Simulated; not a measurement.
# Fe2V4O8, r2SCAN +U: a self-consistent calculation at fixed positions

Program: an electronic-structure code (development build), plane waves with its own PAW datasets. The cell matches entry 9012329 of the Crystallography Open Database, at 0.963 times its volume per atom.

## Input

Lengths are in Å, energies in eV and positions fractional. Keys for the starting density, mixing and convergence are left out.

```yaml
crystal:
  lattice:
    - [0.0, 4.17306365, 4.17306365]
    - [4.17306365, 0.0, 4.17306365]
    - [4.17306365, 4.17306365, 0.0]
  atoms:
    - { symbol: Fe, position: [0.0, 0.0, 0.0] }
    - { symbol: Fe, position: [0.25, 0.25, 0.25] }
    - { symbol: V, position: [0.625, 0.625, 0.625] }
    - { symbol: V, position: [0.125, 0.625, 0.625] }
    - { symbol: V, position: [0.625, 0.625, 0.125] }
    - { symbol: V, position: [0.625, 0.125, 0.625] }
    - { symbol: O, position: [0.386, 0.386, 0.386] }
    - { symbol: O, position: [0.408, 0.864, 0.864] }
    - { symbol: O, position: [0.386, 0.386, 0.842] }
    - { symbol: O, position: [0.864, 0.408, 0.864] }
    - { symbol: O, position: [0.842, 0.386, 0.386] }
    - { symbol: O, position: [0.864, 0.864, 0.864] }
    - { symbol: O, position: [0.386, 0.842, 0.386] }
    - { symbol: O, position: [0.864, 0.864, 0.408] }
kpoints:
  mp_grid: { grid: [4, 4, 4], shift: [0.0, 0.0, 0.0] }
magnetization:
  spin_polarized: false
scf:
  occupations: { method: fermi_dirac }
  lower_state_search: "off"
hamiltonian:
  pseudopotentials: { kind: paw }
  xc: r2scan
  hubbard:
    projectors: all-electron-ortho-atomic
    sites: [{ species: Fe, l: d, u_eff: 4.77 }]
basis:
  ecutwfc: 500
```

## Result

- Free energy: -25185.3973 eV per cell, -1798.9569 eV per atom (its zero depends on the PAW datasets)
- Energy extrapolated to zero smearing: -25185.1218 eV per cell
- Valence electrons: 132
- k-points at the start of the run: 8
- Spin: not polarised

Electrons near each atom are the smooth valence density's integral over a sphere (radii in Å: Fe 1.40, V 1.40, O 0.95). The spheres may overlap, only waves up to 11 Å⁻¹ are summed, and the values aren't ionic charges.

| Atom | Electrons |
|---|---|
| Fe 1 | 15.88 |
| Fe 2 | 15.88 |
| V 3 | 12.97 |
| V 4 | 12.97 |
| V 5 | 12.97 |
| V 6 | 12.97 |
| O 7 | 5.79 |
| O 8 | 5.79 |
| O 9 | 5.79 |
| O 10 | 5.79 |
| O 11 | 5.79 |
| O 12 | 5.79 |
| O 13 | 5.79 |
| O 14 | 5.79 |

Eigenvalues of the Hubbard occupation matrices (for one spin):

- Fe 1 3d: 0.43 0.43 0.43 0.99 0.99
- Fe 2 3d: 0.43 0.43 0.43 0.99 0.99

Long-wave Fourier components of the smooth valence density, as its integral over the cell times exp(-iG·r), in electrons:

| h k l | d, Å | Re | Im |
|---|---|---|---|
| 0 0 1 | 4.819 | -4.37 | 4.37 |
| 0 1 0 | 4.819 | -4.37 | 4.37 |
| 1 0 0 | 4.819 | -4.37 | 4.37 |
| 1 1 1 | 4.819 | -4.37 | -4.37 |
| 0 1 -1 | 2.951 | 23.2 | 0.00 |
| 1 0 -1 | 2.951 | 23.2 | 0.00 |
| 1 1 2 | 2.951 | 23.2 | 0.00 |
| 1 -1 0 | 2.951 | 23.2 | 0.00 |
| 1 2 1 | 2.951 | 23.2 | 0.00 |
| 2 1 1 | 2.951 | 23.2 | 0.00 |
| 0 1 2 | 2.517 | 19.7 | 19.7 |
| 0 2 1 | 2.517 | 19.7 | 19.7 |
| 1 0 2 | 2.517 | 19.7 | 19.7 |
| 1 1 -1 | 2.517 | 19.7 | -19.7 |

A later search on this cell and these settings reached a state 195 meV per atom lower, so the state above isn't the ground state.
